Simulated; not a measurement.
# NaScSe2, PBE: a self-consistent calculation at fixed positions

Program: an electronic-structure code (development build), plane waves with its own PAW datasets. The cell is strained, with displaced atoms. It was generated, and needn't be a real material.

## Input

Lengths are in Å, energies in eV and positions fractional. Keys for the starting density, mixing and convergence are left out.

```yaml
crystal:
  lattice:
    - [2.006426, 3.410566, 0.032996]
    - [-1.999013, 3.406286, 0.019535]
    - [0.021239, -2.218863, 6.990646]
  atoms:
    - { symbol: Na, position: [0.049358, 0.935407, 0.006637] }
    - { symbol: Sc, position: [0.545697, 0.434309, 0.481367] }
    - { symbol: Se, position: [0.214099, 0.22562, 0.695826] }
    - { symbol: Se, position: [0.702514, 0.836624, 0.282702] }
kpoints:
  mp_grid: { grid: [5, 5, 3], shift: [0.0, 0.5, 0.5] }
magnetization:
  spin_polarized: false
scf:
  occupations: { method: cold, width: 0.0207 }
  lower_state_search: "off"
hamiltonian:
  pseudopotentials: { kind: paw }
  xc: pbe
basis:
  ecutwfc: 420
```

## Result

- Free energy: -14566.0656 eV per cell, -3641.5164 eV per atom (its zero depends on the PAW datasets)
- Energy extrapolated to zero smearing: -14566.0656 eV per cell
- Valence electrons: 52
- k-points at the start of the run: 38
- Spin: not polarised

Electrons near each atom are the smooth valence density's integral over a sphere (radii in Å: Na 1.40, Sc 1.40, Se 1.40). The spheres may overlap, only waves up to 11 Å⁻¹ are summed, and the values aren't ionic charges.

| Atom | Electrons |
|---|---|
| Na 1 | 8.23 |
| Sc 2 | 9.67 |
| Se 3 | 15.09 |
| Se 4 | 15.23 |

Long-wave Fourier components of the smooth valence density, as its integral over the cell times exp(-iG·r), in electrons:

| h k l | d, Å | Re | Im |
|---|---|---|---|
| 0 0 1 | 7.007 | -9.28 | -1.97 |
| 0 0 2 | 3.504 | -6.48 | -1.73 |
| 1 0 0 | 3.418 | -0.85 | -0.36 |
| 0 1 0 | 3.406 | 8.03 | -1.61 |
| 1 1 -1 | 3.356 | -0.93 | 0.87 |
| 0 1 -1 | 3.276 | -9.63 | 11.0 |
| 1 0 -1 | 3.270 | -8.79 | -8.80 |
| 1 1 0 | 3.257 | -8.42 | 0.05 |
| 1 0 1 | 2.906 | 31.9 | 3.44 |
| 0 1 1 | 2.887 | 28.4 | 3.16 |
| 1 1 -2 | 2.840 | 32.8 | -0.90 |
| 1 1 1 | 2.668 | 11.8 | 0.47 |
| 0 1 -2 | 2.664 | 3.69 | 0.61 |
| 1 0 -2 | 2.652 | 12.2 | 2.83 |

This state isn't known to be the ground state.
